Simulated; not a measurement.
# Bi2Na2F12, a composed functional: a self-consistent calculation at fixed positions

Program: an electronic-structure code (development build), plane waves with its own PAW datasets. The cell is strained, with displaced atoms. It was generated, and needn't be a real material.

## Input

Lengths are in Å, energies in eV and positions fractional. Keys for the starting density, mixing and convergence are left out.

```yaml
crystal:
  lattice:
    - [8.384837, 4.800569, -0.012068]
    - [-2.727812, 4.68429, -0.044337]
    - [-0.018656, -3.180941, 5.082968]
  atoms:
    - { symbol: Bi, position: [0.000953, 0.999876, 0.010247] }
    - { symbol: Bi, position: [0.501331, 0.507118, 0.994208] }
    - { symbol: Na, position: [0.24637, 0.747191, 0.501157] }
    - { symbol: Na, position: [0.746662, 0.249979, 0.488369] }
    - { symbol: F, position: [0.200501, 0.01647, 0.238126] }
    - { symbol: F, position: [0.70151, 0.515342, 0.238657] }
    - { symbol: F, position: [0.01393, 0.404447, 0.226238] }
    - { symbol: F, position: [0.511809, 0.905658, 0.23328] }
    - { symbol: F, position: [0.406931, 0.45133, 0.237918] }
    - { symbol: F, position: [0.908961, 0.942585, 0.238425] }
    - { symbol: F, position: [0.300224, 0.496084, 0.765356] }
    - { symbol: F, position: [0.8068, 0.997799, 0.780183] }
    - { symbol: F, position: [0.483873, 0.06927, 0.749699] }
    - { symbol: F, position: [0.980208, 0.577636, 0.753839] }
    - { symbol: F, position: [0.088027, 0.071139, 0.764206] }
    - { symbol: F, position: [0.590966, 0.567033, 0.762002] }
kpoints:
  mp_grid: { grid: [2, 4, 4], shift: [0.0, 0.5, 0.0] }
magnetization:
  spin_polarized: false
scf:
  occupations: { method: gaussian, width: 0.011 }
  lower_state_search: "off"
hamiltonian:
  pseudopotentials: { kind: paw }
  xc: { exchange: { rpbe: 0.21, pbe: 0.79 }, correlation: pbe }
basis:
  ecutwfc: 420
```

## Result

- Free energy: -37479.7213 eV per cell, -2342.4826 eV per atom (its zero depends on the PAW datasets)
- Energy extrapolated to zero smearing: -37479.7213 eV per cell
- Valence electrons: 132
- k-points at the start of the run: 16
- Spin: not polarised

Electrons near each atom are the smooth valence density's integral over a sphere (radii in Å: Bi 1.40, Na 1.40, F 0.96). The spheres may overlap, only waves up to 11 Å⁻¹ are summed, and the values aren't ionic charges.

| Atom | Electrons |
|---|---|
| Bi 1 | 13.35 |
| Bi 2 | 13.21 |
| Na 3 | 8.14 |
| Na 4 | 8.13 |
| F 5 | 6.68 |
| F 6 | 6.65 |
| F 7 | 6.72 |
| F 8 | 6.71 |
| F 9 | 6.67 |
| F 10 | 6.71 |
| F 11 | 6.67 |
| F 12 | 6.69 |
| F 13 | 6.64 |
| F 14 | 6.66 |
| F 15 | 6.66 |
| F 16 | 6.69 |

Long-wave Fourier components of the smooth valence density, as the integral over the cell of the density times exp(-iG·r), in electrons:

| h k l | d, Å | Re | Im |
|---|---|---|---|
| 1 0 0 | 9.199 | 0.44 | 0.03 |
| 1 0 -1 | 5.146 | 0.34 | 1.35 |
| 0 0 1 | 5.058 | 13.5 | -0.78 |
| 0 1 -1 | 4.810 | 0.86 | 1.28 |
| 0 1 0 | 4.745 | -0.13 | 0.80 |
| 2 0 0 | 4.600 | 21.4 | 0.61 |
| 1 1 -1 | 4.520 | 20.6 | 0.24 |
| 1 -1 0 | 4.510 | 19.8 | 2.87 |
| 2 0 -1 | 4.080 | 31.7 | -0.39 |
| 1 -1 1 | 4.045 | 31.8 | 1.31 |
| 1 1 0 | 3.976 | 32.2 | -2.93 |
| 1 0 1 | 3.952 | 1.07 | -0.23 |
| 2 -1 0 | 3.590 | 1.56 | -0.47 |
| 2 1 -1 | 3.574 | -1.18 | 0.92 |

This state isn't known to be the ground state.
